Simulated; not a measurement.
# Y2Sb2Ni2SmBi, r2SCAN: a self-consistent calculation at fixed positions

Program: an electronic-structure code (development build), plane waves with its own PAW datasets. The cell is a stack of two films. It was generated, and needn't be a real material.

## Input

Lengths are in Å, energies in eV and positions fractional. Keys for the starting density, mixing and convergence are left out.

```yaml
crystal:
  lattice:
    - [4.605347, -0.019288, -0.014059]
    - [2.319377, -4.010318, 0.029077]
    - [-0.037126, -0.110097, 12.243798]
  atoms:
    - { symbol: "Y", position: [0.767924, 0.509724, 0.041024] }
    - { symbol: "Y", position: [0.109991, 0.84174, 0.350308] }
    - { symbol: Sb, position: [0.468622, 0.166632, 0.203845] }
    - { symbol: Sb, position: [0.733565, 0.529215, 0.497598] }
    - { symbol: Ni, position: [0.716979, 0.549668, 0.265324], spin: 2.0 }
    - { symbol: Ni, position: [0.097704, 0.820399, 0.567866], spin: -2.0 }
    - { symbol: Sm, position: [0.485888, 0.942857, 0.746231], spin: 5.0 }
    - { symbol: Bi, position: [0.129501, 0.636239, 0.896487] }
kpoints:
  mp_grid: { grid: [5, 5, 2], shift: [0.5, 0.5, 0.0] }
magnetization:
  spin_polarized: true
scf:
  occupations: { method: cold, width: 0.0207 }
hamiltonian:
  pseudopotentials: { kind: paw }
  xc: r2scan
basis:
  ecutwfc: 500
```

## Result

- Free energy: -53082.4358 eV per cell, -6635.3045 eV per atom (its zero depends on the PAW datasets)
- Energy extrapolated to zero smearing: -53082.4358 eV per cell
- Valence electrons: 119
- k-points at the start of the run: 26
- Spin: collinear
- Total spin moment of the cell: about 5.5 μB

Electrons near each atom are the smooth valence density's integral over a sphere (radii in Å: Y 1.40, Sb 1.40, Ni 1.38, Sm 1.40, Bi 1.40). The spheres may overlap, only waves up to 11 Å⁻¹ are summed, and the values aren't ionic charges. The spin moments are the program's own, from other spheres that don't overlap.

| Atom | Electrons | Spin moment, μB |
|---|---|---|
| Y 1 | 8.85 | -0.01 |
| Y 2 | 8.93 | 0.00 |
| Sb 3 | 13.25 | 0.00 |
| Sb 4 | 13.13 | -0.03 |
| Ni 5 | 17.70 | -0.01 |
| Ni 6 | 17.38 | -0.27 |
| Sm 7 | 13.67 | 5.68 |
| Bi 8 | 13.17 | -0.03 |

Long-wave Fourier components of the smooth valence density, as its integral over the cell times exp(-iG·r), in electrons:

| h k l | d, Å | Re | Im |
|---|---|---|---|
| 0 0 1 | 12.242 | -13.1 | -11.4 |
| 0 0 2 | 6.121 | -8.25 | -0.41 |
| 0 0 3 | 4.081 | -11.2 | 27.9 |
| 1 1 0 | 4.006 | 0.15 | -9.47 |
| 0 1 0 | 4.000 | -12.9 | 28.9 |
| 1 0 0 | 3.977 | -0.25 | 8.78 |
| 0 1 1 | 3.823 | -20.1 | 2.40 |
| 1 1 1 | 3.811 | -28.8 | 8.10 |
| 1 1 -1 | 3.803 | -4.78 | 8.17 |
| 1 0 -1 | 3.798 | -29.4 | -9.05 |
| 0 1 -1 | 3.782 | 6.94 | -31.0 |
| 1 0 1 | 3.766 | 10.6 | 5.98 |
| 0 1 2 | 3.377 | -19.6 | -0.13 |
| 1 1 2 | 3.357 | 19.6 | 4.93 |

This state isn't known to be the ground state. An open f shell has many self-consistent states, and a run often ends in a higher one.
